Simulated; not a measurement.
# MnCa7O8, LDA: a self-consistent calculation at fixed positions

Program: an electronic-structure code (development build), plane waves with its own PAW datasets. The cell is a crystal's, with a point defect. It was generated, and needn't be a real material.

## Input

Lengths are in Å, energies in eV and positions fractional. Keys for the starting density, mixing and convergence are left out.

```yaml
crystal:
  lattice:
    - [0.0, 4.77809847, 4.77809847]
    - [4.77809847, 0.0, 4.77809847]
    - [4.77809847, 4.77809847, 0.0]
  atoms:
    - { symbol: Mn, position: [0.0, 0.0, 0.0], spin: 5.0 }
    - { symbol: Ca, position: [0.0, 0.0, 0.5] }
    - { symbol: Ca, position: [0.0, 0.5, 0.0] }
    - { symbol: Ca, position: [0.0, 0.5, 0.5] }
    - { symbol: Ca, position: [0.5, 0.0, 0.0] }
    - { symbol: Ca, position: [0.5, 0.0, 0.5] }
    - { symbol: Ca, position: [0.5, 0.5, 0.0] }
    - { symbol: Ca, position: [0.5, 0.5, 0.5] }
    - { symbol: O, position: [0.25, 0.25, 0.25] }
    - { symbol: O, position: [0.246006077, 0.246006077, 0.753993923] }
    - { symbol: O, position: [0.246006077, 0.753993923, 0.246006077] }
    - { symbol: O, position: [0.246006077, 0.753993923, 0.753993923] }
    - { symbol: O, position: [0.753993923, 0.246006077, 0.246006077] }
    - { symbol: O, position: [0.753993923, 0.246006077, 0.753993923] }
    - { symbol: O, position: [0.753993923, 0.753993923, 0.246006077] }
    - { symbol: O, position: [0.75, 0.75, 0.75] }
kpoints:
  mp_grid: { grid: [3, 3, 3], shift: [0.0, 0.0, 0.0] }
magnetization:
  spin_polarized: true
scf:
  occupations: { method: gaussian, width: 0.017 }
hamiltonian:
  pseudopotentials: { kind: paw }
  xc: lda
basis:
  ecutwfc: 420
```

## Result

- Free energy: -20716.7687 eV per cell, -1294.7980 eV per atom (its zero depends on the PAW datasets)
- Energy extrapolated to zero smearing: -20716.7687 eV per cell
- Valence electrons: 133
- k-points at the start of the run: 4
- Spin: collinear
- Total spin moment of the cell: about 5.0 μB

Electrons near each atom are the smooth valence density's integral over a sphere (radii in Å: Mn 1.40, Ca 1.40, O 0.95). The spheres may overlap, only waves up to 11 Å⁻¹ are summed, and the values aren't ionic charges. The spin moments are the program's own, from other spheres that don't overlap.

| Atom | Electrons | Spin moment, μB |
|---|---|---|
| Mn 1 | 13.88 | 4.21 |
| Ca 2 | 8.70 | 0.00 |
| Ca 3 | 8.70 | 0.00 |
| Ca 4 | 8.70 | 0.00 |
| Ca 5 | 8.70 | 0.00 |
| Ca 6 | 8.70 | 0.00 |
| Ca 7 | 8.70 | 0.00 |
| Ca 8 | 8.64 | 0.01 |
| O 9 | 5.64 | 0.00 |
| O 10 | 5.61 | 0.05 |
| O 11 | 5.61 | 0.05 |
| O 12 | 5.61 | 0.05 |
| O 13 | 5.61 | 0.05 |
| O 14 | 5.61 | 0.05 |
| O 15 | 5.61 | 0.05 |
| O 16 | 5.64 | 0.00 |

Long-wave Fourier components of the smooth valence density, as its integral over the cell times exp(-iG·r), in electrons:

| h k l | d, Å | Re | Im |
|---|---|---|---|
| 1 1 1 | 5.517 | 5.90 | 0.00 |
| 0 0 1 | 5.517 | 5.90 | 0.00 |
| 0 1 0 | 5.517 | 5.90 | 0.00 |
| 1 0 0 | 5.517 | 5.90 | 0.00 |
| 0 1 1 | 4.778 | 4.93 | 0.00 |
| 1 0 1 | 4.778 | 4.93 | 0.00 |
| 1 1 0 | 4.778 | 4.93 | 0.00 |
| 1 1 2 | 3.379 | 4.80 | 0.00 |
| 1 -1 0 | 3.379 | 4.80 | 0.00 |
| 0 1 -1 | 3.379 | 4.80 | 0.00 |
| 1 0 -1 | 3.379 | 4.80 | 0.00 |
| 1 2 1 | 3.379 | 4.80 | 0.00 |
| 2 1 1 | 3.379 | 4.80 | 0.00 |
| 0 1 2 | 2.881 | 4.38 | 0.00 |

This state isn't known to be the ground state.
